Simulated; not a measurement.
# SrFe2Pt2, PBE0: a self-consistent calculation at fixed positions

Program: an electronic-structure code (development build), plane waves with its own PAW datasets. The cell is a known structure type with other elements put in, at an estimated volume. It was generated, and needn't be a real material.

## Input

Lengths are in Å, energies in eV and positions fractional. Keys for the starting density, mixing and convergence are left out.

```yaml
crystal:
  lattice:
    - [2.041542, 3.536051, 0.0]
    - [-2.041542, 3.536051, 0.0]
    - [0.0, 0.0, 6.782305]
  atoms:
    - { symbol: Sr, position: [0.0, 0.0, 0.0] }
    - { symbol: Fe, position: [0.3333, 0.3334, 0.6308] }
    - { symbol: Fe, position: [0.6667, 0.6666, 0.3692] }
    - { symbol: Pt, position: [0.3333, 0.3334, 0.2508] }
    - { symbol: Pt, position: [0.6667, 0.6666, 0.7492] }
kpoints:
  mp_grid: { grid: [3, 3, 2], shift: [0, 0, 0] }
magnetization:
  spin_polarized: false
scf:
  occupations: { method: cold, width: 0.077 }
hamiltonian:
  pseudopotentials: { kind: paw }
  xc: pbe0
basis:
  ecutwfc: 420
```

## Result

The hybrid ran on the mesh above. Its free energy and density were then corrected to a 5×5×3 mesh, by adding the change that a PBE run showed between the two meshes.

- Free energy: -37544.1910 eV per cell, -7508.8382 eV per atom (its zero depends on the PAW datasets)
- Valence electrons: 78
- k-points at the start of the run: 8
- Spin: not polarised

Electrons near each atom are the smooth valence density's integral over a sphere (radii in Å: Sr 1.40, Fe 1.40, Pt 1.40). The spheres may overlap, only waves up to 11 Å⁻¹ are summed, and the values aren't ionic charges.

| Atom | Electrons |
|---|---|
| Sr 1 | 8.22 |
| Fe 2 | 15.51 |
| Fe 3 | 15.51 |
| Pt 4 | 17.16 |
| Pt 5 | 17.16 |

Long-wave Fourier components of the smooth valence density, as its integral over the cell times exp(-iG·r), in electrons:

| h k l | d, Å | Re | Im |
|---|---|---|---|
| 0 0 1 | 6.782 | -12.1 | 0.00 |
| 0 1 0 | 3.536 | -19.3 | 0.00 |
| 1 0 0 | 3.536 | -19.2 | 0.00 |
| 1 1 0 | 3.536 | -19.2 | 0.00 |
| 0 0 2 | 3.391 | -20.6 | 0.00 |
| 0 1 1 | 3.135 | 8.00 | 0.00 |
| 0 1 -1 | 3.135 | 17.7 | 0.00 |
| 1 0 1 | 3.135 | 7.97 | 0.00 |
| 1 0 -1 | 3.135 | 17.7 | 0.00 |
| 1 1 1 | 3.135 | 17.7 | 0.00 |
| 1 1 -1 | 3.135 | 7.97 | 0.00 |
| 0 1 2 | 2.447 | -4.13 | 0.00 |
| 0 1 -2 | 2.447 | 29.9 | 0.00 |
| 1 0 2 | 2.447 | -4.15 | 0.00 |

This state isn't known to be the ground state.
